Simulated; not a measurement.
# KNi2In9, PBE: a self-consistent calculation at fixed positions

Program: an electronic-structure code (development build), plane waves with its own PAW datasets. The cell is a slab in vacuum. It was generated, and needn't be a real material.

## Input

Lengths are in Å, energies in eV and positions fractional. Keys for the starting density, mixing and convergence are left out.

```yaml
crystal:
  lattice:
    - [8.999779, 0.0, 0.0]
    - [-4.484563, 7.786524, 0.0]
    - [0.0, 0.0, 14.011819]
  atoms:
    - { symbol: K, position: [0.990774, 0.989203, 0.075361] }
    - { symbol: Ni, position: [0.685124, 0.342865, 0.074096] }
    - { symbol: Ni, position: [0.324186, 0.65492, 0.086992] }
    - { symbol: In, position: [0.797517, 0.21712, 0.23303] }
    - { symbol: In, position: [0.580004, 0.782512, 0.232645] }
    - { symbol: In, position: [0.782722, 0.579589, 0.213836] }
    - { symbol: In, position: [0.2096, 0.797267, 0.22596] }
    - { symbol: In, position: [0.409036, 0.204171, 0.229636] }
    - { symbol: In, position: [0.20686, 0.417228, 0.229426] }
    - { symbol: In, position: [0.502441, 0.011011, 0.070456] }
    - { symbol: In, position: [0.490412, 0.491872, 0.088248] }
    - { symbol: In, position: [0.005107, 0.49537, 0.076743] }
kpoints:
  mp_grid: { grid: [3, 3, 1], shift: [0.0, 0.0, 0.0] }
magnetization:
  spin_polarized: false
scf:
  occupations: { method: fermi_dirac }
  lower_state_search: "off"
hamiltonian:
  pseudopotentials: { kind: paw }
  xc: pbe
basis:
  ecutwfc: 420
```

## Result

- Free energy: -63594.0561 eV per cell, -5299.5047 eV per atom (its zero depends on the PAW datasets)
- Energy extrapolated to zero smearing: -63593.8618 eV per cell
- Valence electrons: 162
- k-points at the start of the run: 5
- Spin: not polarised

Electrons near each atom are the smooth valence density's integral over a sphere (radii in Å: K 1.40, Ni 1.38, In 1.40). The spheres may overlap, only waves up to 11 Å⁻¹ are summed, and the values aren't ionic charges.

| Atom | Electrons |
|---|---|
| K 1 | 7.78 |
| Ni 2 | 17.48 |
| Ni 3 | 17.51 |
| In 4 | 11.33 |
| In 5 | 11.34 |
| In 6 | 11.41 |
| In 7 | 11.34 |
| In 8 | 11.36 |
| In 9 | 11.39 |
| In 10 | 11.39 |
| In 11 | 11.50 |
| In 12 | 11.52 |

Long-wave Fourier components of the smooth valence density, as its integral over the cell times exp(-iG·r), in electrons:

| h k l | d, Å | Re | Im |
|---|---|---|---|
| 0 0 1 | 14.012 | 82.5 | -114 |
| 1 0 0 | 7.799 | -26.8 | -0.68 |
| 0 1 0 | 7.787 | -32.1 | -1.59 |
| 1 -1 0 | 7.785 | -29.0 | 0.40 |
| 0 0 2 | 7.006 | -24.7 | -83.2 |
| 1 0 1 | 6.814 | -18.3 | 18.1 |
| 1 0 -1 | 6.814 | -14.5 | -16.0 |
| 0 1 1 | 6.806 | -21.5 | 19.6 |
| 0 1 -1 | 6.806 | -21.6 | -21.4 |
| 1 -1 1 | 6.806 | -18.7 | 14.6 |
| 1 -1 -1 | 6.806 | -21.4 | -17.6 |
| 1 0 2 | 5.212 | -1.87 | 19.1 |
| 1 0 -2 | 5.212 | -0.59 | -12.9 |
| 0 1 2 | 5.208 | -1.03 | 21.6 |

This state isn't known to be the ground state.
